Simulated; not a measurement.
# Cu4SnTb, r2SCAN: a self-consistent calculation at fixed positions

Program: an electronic-structure code (development build), plane waves with its own PAW datasets. The cell is a known structure type with other elements put in, then strained and with its atoms displaced. It was generated, and needn't be a real material.

## Input

Lengths are in Å, energies in eV and positions fractional. Keys for the starting density, mixing and convergence are left out.

```yaml
crystal:
  lattice:
    - [0.020722, 3.65587, 3.542763]
    - [3.560101, -0.003053, 3.566539]
    - [3.621315, 3.74086, -0.064267]
  atoms:
    - { symbol: Cu, position: [0.700224, 0.636769, 0.57272] }
    - { symbol: Cu, position: [0.091166, 0.645301, 0.67297] }
    - { symbol: Cu, position: [0.660108, 0.624859, 0.144931] }
    - { symbol: Cu, position: [0.680922, 0.098654, 0.59918] }
    - { symbol: Sn, position: [0.01894, 0.007769, 0.001124] }
    - { symbol: Tb, position: [0.249523, 0.246131, 0.225821] }
kpoints:
  mp_grid: { grid: [4, 4, 4], shift: [0.5, 0.0, 0.5] }
magnetization:
  spin_polarized: false
scf:
  occupations: { method: fermi_dirac, width: 0.0535 }
  lower_state_search: standard
hamiltonian:
  pseudopotentials: { kind: paw }
  xc: r2scan
basis:
  ecutwfc: 500
```

## Result

- Free energy: -42515.1310 eV per cell, -7085.8552 eV per atom (its zero depends on the PAW datasets)
- Energy extrapolated to zero smearing: -42515.0934 eV per cell
- Valence electrons: 109
- k-points at the start of the run: 32
- Spin: not polarised

Electrons near each atom are the smooth valence density's integral over a sphere (radii in Å: Cu 1.40, Sn 1.40, Tb 1.40). The spheres may overlap, only waves up to 11 Å⁻¹ are summed, and the values aren't ionic charges.

| Atom | Electrons |
|---|---|
| Cu 1 | 18.73 |
| Cu 2 | 18.79 |
| Cu 3 | 18.72 |
| Cu 4 | 18.77 |
| Sn 5 | 12.37 |
| Tb 6 | 16.96 |

Long-wave Fourier components of the smooth valence density, as its integral over the cell times exp(-iG·r), in electrons:

| h k l | d, Å | Re | Im |
|---|---|---|---|
| 0 0 1 | 4.262 | -13.2 | 4.16 |
| 0 1 0 | 4.167 | -8.39 | 12.8 |
| 1 1 1 | 4.162 | -19.2 | -6.13 |
| 1 0 0 | 4.133 | 3.32 | 20.0 |
| 1 0 1 | 3.698 | -2.15 | -3.87 |
| 1 1 0 | 3.586 | -13.9 | 0.36 |
| 0 1 1 | 3.579 | -9.18 | -1.86 |
| 0 1 -1 | 2.606 | 16.2 | -6.36 |
| 1 1 2 | 2.601 | 16.4 | 1.87 |
| 1 0 -1 | 2.547 | 12.9 | -23.9 |
| 2 1 1 | 2.544 | 16.6 | -3.74 |
| 1 -1 0 | 2.544 | 18.1 | -6.72 |
| 1 2 1 | 2.520 | 15.7 | -6.58 |
| 1 0 2 | 2.248 | 19.7 | 25.4 |

This state isn't known to be the ground state.
